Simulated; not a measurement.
# InB2, PBE: a self-consistent calculation at fixed positions

Program: an electronic-structure code (development build), plane waves with its own PAW datasets. The cell is a known structure type with other elements put in, then strained and with its atoms displaced. It was generated, and needn't be a real material.

## Input

Lengths are in Å, energies in eV and positions fractional. Keys for the starting density, mixing and convergence are left out.

```yaml
crystal:
  lattice:
    - [3.464957, -0.100421, -0.008775]
    - [-1.819445, 3.024285, -0.027135]
    - [-0.010021, -0.041567, 3.869082]
  atoms:
    - { symbol: In, position: [0.004003, 0.056397, 0.937969] }
    - { symbol: B, position: [0.317499, 0.610723, 0.495843] }
    - { symbol: B, position: [0.614039, 0.254866, 0.514202] }
kpoints:
  mp_grid: { grid: [6, 6, 5], shift: [0.5, 0.0, 0.0] }
magnetization:
  spin_polarized: false
scf:
  occupations: { method: fermi_dirac }
  lower_state_search: "off"
hamiltonian:
  pseudopotentials: { kind: paw }
  xc: pbe
basis:
  ecutwfc: 420
```

## Result

- Free energy: -5907.1680 eV per cell, -1969.0560 eV per atom (its zero depends on the PAW datasets)
- Energy extrapolated to zero smearing: -5907.1554 eV per cell
- Valence electrons: 19
- k-points at the start of the run: 90
- Spin: not polarised

Electrons near each atom are the smooth valence density's integral over a sphere (radii in Å: In 1.40, B 1.15). The spheres may overlap, only waves up to 11 Å⁻¹ are summed, and the values aren't ionic charges.

| Atom | Electrons |
|---|---|
| In 1 | 11.49 |
| B 2 | 2.67 |
| B 3 | 2.68 |

Long-wave Fourier components of the smooth valence density, as its integral over the cell times exp(-iG·r), in electrons:

| h k l | d, Å | Re | Im |
|---|---|---|---|
| 0 0 1 | 3.868 | 4.65 | 3.55 |
| 1 -1 0 | 3.069 | 5.97 | 2.76 |
| 0 1 0 | 2.970 | 5.94 | -3.08 |
| 1 0 0 | 2.917 | 5.85 | -0.52 |
| 1 -1 1 | 2.411 | 5.41 | 3.77 |
| 1 -1 -1 | 2.397 | 6.70 | -0.48 |
| 0 1 -1 | 2.381 | 4.94 | -3.76 |
| 1 0 -1 | 2.347 | 6.33 | -2.11 |
| 0 1 1 | 2.332 | 6.52 | 0.48 |
| 1 0 1 | 2.312 | 6.19 | 2.20 |
| 0 0 2 | 1.934 | 4.02 | 3.11 |
| 1 -2 0 | 1.763 | 3.24 | 2.30 |
| 2 -1 0 | 1.730 | 3.86 | 1.13 |
| 1 1 0 | 1.677 | 3.42 | -1.23 |

This state isn't known to be the ground state.
